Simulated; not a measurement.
# Cd2CaSb2, a composed functional with spin-orbit coupling: a self-consistent calculation at fixed positions

Program: an electronic-structure code (development build), plane waves with its own PAW datasets. The cell is a known structure type with other elements put in, at an estimated volume. It was generated, and needn't be a real material.

## Input

Lengths are in Å, energies in eV and positions fractional. Keys for the starting density, mixing and convergence are left out.

```yaml
crystal:
  lattice:
    - [2.275864, 3.941911, 0.0]
    - [-2.275864, 3.941911, 0.0]
    - [0.0, 0.0, 7.482627]
  atoms:
    - { symbol: Cd, position: [0.3333, 0.3334, 0.6369] }
    - { symbol: Cd, position: [0.6667, 0.6666, 0.3631] }
    - { symbol: Ca, position: [0.0, 0.0, 0.0] }
    - { symbol: Sb, position: [0.3333, 0.3334, 0.2405] }
    - { symbol: Sb, position: [0.6667, 0.6666, 0.7595] }
kpoints:
  mp_grid: { grid: [3, 3, 1], shift: [0, 0, 0] }
magnetization:
  noncollinear: true
  spin_orbit: true
scf:
  occupations: { method: fermi_dirac, width: 0.023 }
hamiltonian:
  pseudopotentials: { kind: paw_fr }
  xc:
    exchange: pbe
    correlation: pbe
    exx: { coeff: 0.323, omega: 0.222 }
basis:
  ecutwfc: 420
```

## Result

The hybrid ran on the mesh above. Its free energy and density were then corrected to a 5×5×3 mesh, by adding the change that a PBE run showed between the two meshes.

- Free energy: -31308.3686 eV per cell, -6261.6737 eV per atom (its zero depends on the PAW datasets)
- Valence electrons: 80
- k-points at the start of the run: 4
- Spin: spinor wavefunctions, with every site's spin moment under 0.01 μB

Electrons near each atom are the smooth valence density's integral over a sphere (radii in Å: Cd 1.40, Ca 1.40, Sb 1.40). The spheres may overlap, only waves up to 11 Å⁻¹ are summed, and the values aren't ionic charges.

| Atom | Electrons |
|---|---|
| Cd 1 | 18.77 |
| Cd 2 | 18.77 |
| Ca 3 | 8.38 |
| Sb 4 | 13.32 |
| Sb 5 | 13.32 |

Long-wave Fourier components of the smooth valence density, as its integral over the cell times exp(-iG·r), in electrons:

| h k l | d, Å | Re | Im |
|---|---|---|---|
| 0 0 1 | 7.483 | -13.8 | 0.00 |
| 0 1 0 | 3.942 | -19.8 | 0.00 |
| 1 0 0 | 3.942 | -19.7 | 0.00 |
| 1 1 0 | 3.942 | -19.7 | 0.00 |
| 0 0 2 | 3.741 | -18.9 | 0.00 |
| 0 1 1 | 3.488 | 17.2 | 0.00 |
| 0 1 -1 | 3.488 | 13.2 | 0.00 |
| 1 0 1 | 3.488 | 17.1 | 0.00 |
| 1 0 -1 | 3.488 | 13.2 | 0.00 |
| 1 1 1 | 3.488 | 13.2 | 0.00 |
| 1 1 -1 | 3.488 | 17.1 | 0.00 |
| 0 1 2 | 2.714 | -8.07 | 0.00 |
| 0 1 -2 | 2.714 | 38.2 | 0.00 |
| 1 0 2 | 2.714 | -8.08 | 0.00 |

This state isn't known to be the ground state.
